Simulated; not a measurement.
# PdAuK4, r2SCAN: a self-consistent calculation at fixed positions

Program: an electronic-structure code (development build), plane waves with its own PAW datasets. The cell is a crystal's, with a point defect. It was generated, and needn't be a real material.

## Input

Lengths are in Å, energies in eV and positions fractional. Keys for the starting density, mixing and convergence are left out.

```yaml
crystal:
  lattice:
    - [-3.914911, 0.003063, 3.917303]
    - [3.915494, -0.00262, 3.917886]
    - [-0.005684, 7.834055, 0.000443]
  atoms:
    - { symbol: Pd, position: [0.016473, 0.054221, 0.016601] }
    - { symbol: Au, position: [0.534627, 0.525567, 0.558924] }
    - { symbol: K, position: [0.005936, 0.426251, 0.232352] }
    - { symbol: K, position: [0.549523, 0.01504, 0.750737] }
    - { symbol: K, position: [0.920658, 0.510633, 0.765227] }
    - { symbol: K, position: [0.501509, 0.048927, 0.23559] }
kpoints:
  mp_grid: { grid: [3, 3, 3], shift: [0.0, 0.0, 0.0] }
magnetization:
  spin_polarized: false
scf:
  occupations: { method: cold, width: 0.0573 }
  lower_state_search: "off"
hamiltonian:
  pseudopotentials: { kind: paw }
  xc: r2scan
basis:
  ecutwfc: 500
```

## Result

- Free energy: -26318.2847 eV per cell, -4386.3808 eV per atom (its zero depends on the PAW datasets)
- Energy extrapolated to zero smearing: -26318.2829 eV per cell
- Valence electrons: 73
- k-points at the start of the run: 14
- Spin: not polarised

Electrons near each atom are the smooth valence density's integral over a sphere (radii in Å: Pd 1.40, Au 1.40, K 1.40). The spheres may overlap, only waves up to 11 Å⁻¹ are summed, and the values aren't ionic charges.

| Atom | Electrons |
|---|---|
| Pd 1 | 17.24 |
| Au 2 | 17.85 |
| K 3 | 7.90 |
| K 4 | 7.86 |
| K 5 | 7.91 |
| K 6 | 7.84 |

Long-wave Fourier components of the smooth valence density, as its integral over the cell times exp(-iG·r), in electrons:

| h k l | d, Å | Re | Im |
|---|---|---|---|
| 0 0 1 | 7.834 | 2.81 | 4.74 |
| 0 1 0 | 5.539 | -0.79 | -8.28 |
| 1 0 0 | 5.538 | -0.68 | 7.38 |
| 0 1 -1 | 4.525 | 33.6 | -0.39 |
| 1 0 1 | 4.525 | 22.8 | -11.9 |
| 0 1 1 | 4.521 | 21.4 | -15.1 |
| 1 0 -1 | 4.520 | 36.1 | 3.15 |
| 1 1 0 | 3.918 | 3.41 | -12.0 |
| 0 0 2 | 3.917 | 0.12 | -13.7 |
| 1 -1 0 | 3.915 | 5.62 | 1.63 |
| 1 -1 1 | 3.504 | 2.17 | 7.27 |
| 1 1 1 | 3.504 | -0.59 | 2.10 |
| 1 1 -1 | 3.504 | -2.10 | -4.71 |
| 1 -1 -1 | 3.500 | -4.75 | 0.21 |

This state isn't known to be the ground state.
